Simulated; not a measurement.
# F2OCl2Pb4, r2SCAN: a self-consistent calculation at fixed positions

Program: an electronic-structure code (development build), plane waves with its own PAW datasets. The cell is a crystal's, with a point defect. It was generated, and needn't be a real material.

## Input

Lengths are in Å, energies in eV and positions fractional. Keys for the starting density, mixing and convergence are left out.

```yaml
crystal:
  lattice:
    - [-5.768815, -0.012689, -0.006382]
    - [-0.012633, -5.667885, -0.00374]
    - [0.013273, 2.838037, 6.184394]
  atoms:
    - { symbol: F, position: [0.507113, 0.253345, 0.476184] }
    - { symbol: F, position: [0.514857, 0.748143, 0.498777] }
    - { symbol: O, position: [0.982284, 0.724314, 0.444685] }
    - { symbol: Cl, position: [0.788516, 0.221541, 0.950665] }
    - { symbol: Cl, position: [0.249654, 0.769232, 0.005164] }
    - { symbol: Pb, position: [0.754964, 0.930926, 0.309697] }
    - { symbol: Pb, position: [0.228399, 0.34083, 0.270812] }
    - { symbol: Pb, position: [0.780225, 0.553609, 0.68608] }
    - { symbol: Pb, position: [0.250934, 0.106287, 0.720239] }
kpoints:
  mp_grid: { grid: [3, 4, 3], shift: [0.5, 0.5, 0.5] }
magnetization:
  spin_polarized: false
scf:
  occupations: { method: fermi_dirac }
  lower_state_search: "off"
hamiltonian:
  pseudopotentials: { kind: paw }
  xc: r2scan
total_charge: -2
basis:
  ecutwfc: 500
```

## Result

- Free energy: -52024.2308 eV per cell, -5780.4701 eV per atom (its zero depends on the PAW datasets)
- Energy extrapolated to zero smearing: -52024.1652 eV per cell
- Valence electrons: 92
- k-points at the start of the run: 18
- Spin: not polarised

Electrons near each atom are the smooth valence density's integral over a sphere (radii in Å: F 0.96, O 0.95, Cl 1.28, Pb 1.40). The spheres may overlap, only waves up to 11 Å⁻¹ are summed, and the values aren't ionic charges.

| Atom | Electrons |
|---|---|
| F 1 | 6.80 |
| F 2 | 6.74 |
| O 3 | 5.63 |
| Cl 4 | 6.27 |
| Cl 5 | 6.26 |
| Pb 6 | 12.09 |
| Pb 7 | 12.01 |
| Pb 8 | 11.98 |
| Pb 9 | 11.95 |

Long-wave Fourier components of the smooth valence density, as its integral over the cell times exp(-iG·r), in electrons:

| h k l | d, Å | Re | Im |
|---|---|---|---|
| 0 0 1 | 6.183 | -19.3 | -1.63 |
| 1 0 0 | 5.769 | -1.96 | 1.24 |
| 0 1 -1 | 5.155 | 0.95 | -1.67 |
| 0 1 0 | 5.150 | 2.83 | -2.27 |
| 1 0 -1 | 4.223 | 8.40 | -5.61 |
| 1 0 1 | 4.213 | 6.12 | -6.43 |
| 1 1 -1 | 3.853 | -13.2 | -7.79 |
| 1 1 0 | 3.848 | -14.7 | 1.12 |
| 1 -1 0 | 3.836 | 9.67 | -5.74 |
| 1 -1 1 | 3.834 | 13.1 | 1.93 |
| 0 1 -2 | 3.336 | -2.14 | 4.51 |
| 0 1 1 | 3.331 | 2.78 | -7.54 |
| 0 0 2 | 3.091 | -4.27 | 5.44 |
| 1 1 -2 | 2.893 | 35.9 | 2.42 |

This state isn't known to be the ground state.
